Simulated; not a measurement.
# InAg2Ce, LDA: a self-consistent calculation at fixed positions

Program: an electronic-structure code (development build), plane waves with its own PAW datasets. The cell is a known structure type with other elements put in, at an estimated volume. It was generated, and needn't be a real material.

## Input

Lengths are in Å, energies in eV and positions fractional. Keys for the starting density, mixing and convergence are left out.

```yaml
crystal:
  lattice:
    - [0.0, 3.526065, 3.526065]
    - [3.526065, 0.0, 3.526065]
    - [3.526065, 3.526065, 0.0]
  atoms:
    - { symbol: In, position: [0.0, 0.0, 0.0] }
    - { symbol: Ag, position: [0.25, 0.25, 0.25] }
    - { symbol: Ag, position: [0.75, 0.75, 0.75] }
    - { symbol: Ce, position: [0.5, 0.5, 0.5] }
kpoints:
  mp_grid: { grid: [5, 5, 5], shift: [0.0, 0.0, 0.0] }
magnetization:
  spin_polarized: false
scf:
  occupations: { method: fermi_dirac }
  lower_state_search: "off"
hamiltonian:
  pseudopotentials: { kind: paw }
  xc: lda
basis:
  ecutwfc: 420
```

## Result

- Free energy: -26772.1389 eV per cell, -6693.0347 eV per atom (its zero depends on the PAW datasets)
- Energy extrapolated to zero smearing: -26772.0267 eV per cell
- Valence electrons: 63
- k-points at the start of the run: 10
- Spin: not polarised

Electrons near each atom are the smooth valence density's integral over a sphere (radii in Å: In 1.40, Ag 1.40, Ce 1.40). The spheres may overlap, only waves up to 11 Å⁻¹ are summed, and the values aren't ionic charges.

| Atom | Electrons |
|---|---|
| In 1 | 11.49 |
| Ag 2 | 18.14 |
| Ag 3 | 18.14 |
| Ce 4 | 9.35 |

Long-wave Fourier components of the smooth valence density, as its integral over the cell times exp(-iG·r), in electrons:

| h k l | d, Å | Re | Im |
|---|---|---|---|
| 0 0 1 | 4.072 | 2.59 | 0.00 |
| 0 1 0 | 4.072 | 2.59 | 0.00 |
| 1 0 0 | 4.072 | 2.59 | 0.00 |
| 1 1 1 | 4.072 | 2.59 | 0.00 |
| 0 1 1 | 3.526 | -13.6 | 0.00 |
| 1 0 1 | 3.526 | -13.6 | 0.00 |
| 1 1 0 | 3.526 | -13.6 | 0.00 |
| 0 1 -1 | 2.493 | 30.9 | 0.00 |
| 1 0 -1 | 2.493 | 30.9 | 0.00 |
| 1 1 2 | 2.493 | 30.9 | 0.00 |
| 1 2 1 | 2.493 | 30.9 | 0.00 |
| 1 -1 0 | 2.493 | 30.9 | 0.00 |
| 2 1 1 | 2.493 | 30.9 | 0.00 |
| 0 1 2 | 2.126 | 3.16 | 0.00 |

This state isn't known to be the ground state.
